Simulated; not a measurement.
# Rb2Al2F8, a composed functional: a self-consistent calculation at fixed positions

Program: an electronic-structure code (development build), plane waves with its own PAW datasets. The cell matches entry 1000454 of the Crystallography Open Database, at 1.000 times its volume per atom.

## Input

Lengths are in Å, energies in eV and positions fractional. Keys for the starting density, mixing and convergence are left out.

```yaml
crystal:
  lattice:
    - [5.136942, 0.0, 0.0]
    - [0.0, 5.136942, 0.0]
    - [0.0, 0.0, 6.290517]
  atoms:
    - { symbol: Rb, position: [0.0, 0.5, 0.5] }
    - { symbol: Rb, position: [0.5, 0.0, 0.5] }
    - { symbol: Al, position: [0.0, 0.0, 0.0] }
    - { symbol: Al, position: [0.5, 0.5, 0.0] }
    - { symbol: F, position: [0.2801, 0.2199, 0.0] }
    - { symbol: F, position: [0.7801, 0.2801, 0.0] }
    - { symbol: F, position: [0.7199, 0.7801, 0.0] }
    - { symbol: F, position: [0.2199, 0.7199, 0.0] }
    - { symbol: F, position: [0.0, 0.0, 0.2771] }
    - { symbol: F, position: [0.5, 0.5, 0.7229] }
    - { symbol: F, position: [0.0, 0.0, 0.7229] }
    - { symbol: F, position: [0.5, 0.5, 0.2771] }
kpoints:
  mp_grid: { grid: [4, 4, 3], shift: [0.0, 0.0, 0.5] }
magnetization:
  spin_polarized: false
scf:
  occupations: { method: fermi_dirac }
  lower_state_search: "off"
hamiltonian:
  pseudopotentials: { kind: paw }
  xc: { exchange: r2scan, correlation: pbesol }
basis:
  ecutwfc: 500
```

## Result

- Free energy: -14165.5669 eV per cell, -1180.4639 eV per atom (its zero depends on the PAW datasets)
- Energy extrapolated to zero smearing: -14165.5669 eV per cell
- Valence electrons: 80
- k-points at the start of the run: 12
- Spin: not polarised

Electrons near each atom are the smooth valence density's integral over a sphere (radii in Å: Rb 1.40, Al 1.40, F 0.96). The spheres may overlap, only waves up to 11 Å⁻¹ are summed, and the values aren't ionic charges.

| Atom | Electrons |
|---|---|
| Rb 1 | 7.47 |
| Rb 2 | 7.47 |
| Al 3 | 4.81 |
| Al 4 | 4.81 |
| F 5 | 6.86 |
| F 6 | 6.86 |
| F 7 | 6.86 |
| F 8 | 6.86 |
| F 9 | 6.83 |
| F 10 | 6.83 |
| F 11 | 6.83 |
| F 12 | 6.83 |

Long-wave Fourier components of the smooth valence density, as its integral over the cell times exp(-iG·r), in electrons:

| h k l | d, Å | Re | Im |
|---|---|---|---|
| 0 0 1 | 6.290 | 11.5 | 0.00 |
| 1 1 0 | 3.632 | 14.5 | 0.00 |
| 1 -1 0 | 3.632 | 14.5 | 0.00 |
| 1 1 1 | 3.146 | 5.08 | 0.00 |
| 1 1 -1 | 3.146 | 5.08 | 0.00 |
| 1 -1 1 | 3.146 | 5.08 | 0.00 |
| 1 -1 -1 | 3.146 | 5.08 | 0.00 |
| 0 0 2 | 3.145 | 10.8 | 0.00 |
| 0 2 0 | 2.568 | 8.43 | 0.00 |
| 2 0 0 | 2.568 | 8.43 | 0.00 |
| 0 2 1 | 2.378 | -26.5 | 0.00 |
| 0 2 -1 | 2.378 | -26.5 | 0.00 |
| 2 0 1 | 2.378 | -26.5 | 0.00 |
| 2 0 -1 | 2.378 | -26.5 | 0.00 |

This state isn't known to be the ground state.
